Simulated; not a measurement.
# HgSnCu2S4, r2SCAN +U: a self-consistent calculation at fixed positions

Program: an electronic-structure code (development build), plane waves with its own PAW datasets. The cell is a slab in vacuum. It was generated, and needn't be a real material.

## Input

Lengths are in Å, energies in eV and positions fractional. Keys for the starting density, mixing and convergence are left out.

```yaml
crystal:
  lattice:
    - [5.411511, 0.0, 0.0]
    - [2.892344, 5.923923, 0.0]
    - [0.0, 0.0, 21.2666928]
  atoms:
    - { symbol: Hg, position: [0.958038, 0.075661, 0.42390907] }
    - { symbol: Sn, position: [0.362694, 0.27993, 0.54413782] }
    - { symbol: Cu, position: [0.657539, 0.679132, 0.48629056], spin: 1.0 }
    - { symbol: Cu, position: [0.050602, 0.888528, 0.60031397], spin: 1.0 }
    - { symbol: S, position: [0.447786, 0.608852, 0.56632405] }
    - { symbol: S, position: [0.752436, 0.974024, 0.51875692] }
    - { symbol: S, position: [0.051974, 0.396664, 0.45699516] }
    - { symbol: S, position: [0.382609, 0.749998, 0.39968603] }
kpoints:
  mp_grid: { grid: [4, 3, 1], shift: [0.0, 0.5, 0.0] }
magnetization:
  spin_polarized: true
scf:
  occupations: { method: gaussian, width: 0.1722 }
hamiltonian:
  pseudopotentials: { kind: paw }
  xc: r2scan
  hubbard:
    projectors: all-electron-ortho-atomic
    sites: [{ species: Cu, l: d, u_eff: 2.05 }]
efield:
  axis: 3
  dipole_correction: true
basis:
  ecutwfc: 500
```

## Result

- Free energy: -36749.9340 eV per cell, -4593.7418 eV per atom (its zero depends on the PAW datasets)
- Energy extrapolated to zero smearing: -36749.9252 eV per cell
- Valence electrons: 96
- k-points at the start of the run: 7
- Spin: collinear
- Total spin moment of the cell: about 0.0 μB

Electrons near each atom are the smooth valence density's integral over a sphere (radii in Å: Hg 1.40, Sn 1.40, Cu 1.40, S 1.32). The spheres may overlap, only waves up to 11 Å⁻¹ are summed, and the values aren't ionic charges. The spin moments are the program's own, from other spheres that don't overlap.

| Atom | Electrons | Spin moment, μB |
|---|---|---|
| Hg 1 | 18.60 | 0.00 |
| Sn 2 | 12.40 | -0.06 |
| Cu 3 | 18.90 | 0.08 |
| Cu 4 | 18.38 | -0.01 |
| S 5 | 5.40 | -0.02 |
| S 6 | 5.55 | -0.05 |
| S 7 | 5.39 | -0.04 |
| S 8 | 5.17 | 0.27 |

Long-wave Fourier components of the smooth valence density, as its integral over the cell times exp(-iG·r), in electrons:

| h k l | d, Å | Re | Im |
|---|---|---|---|
| 0 0 1 | 21.267 | -86.6 | 2.15 |
| 0 0 2 | 10.633 | 61.9 | -2.98 |
| 0 0 3 | 7.089 | -30.9 | 1.71 |
| 0 1 0 | 5.924 | 16.0 | 13.6 |
| 0 1 1 | 5.707 | -17.2 | -10.7 |
| 0 1 -1 | 5.707 | -7.31 | -12.4 |
| 0 0 4 | 5.317 | 3.65 | 1.52 |
| 0 1 2 | 5.175 | 10.1 | 5.88 |
| 0 1 -2 | 5.175 | -5.18 | 7.27 |
| 1 1 0 | 4.980 | 18.5 | -5.06 |
| 1 0 0 | 4.863 | 12.2 | 3.28 |
| 1 1 1 | 4.849 | -24.1 | 7.11 |
| 1 1 -1 | 4.849 | -2.11 | 3.59 |
| 1 0 1 | 4.740 | -2.12 | -4.66 |

This state isn't known to be the ground state.
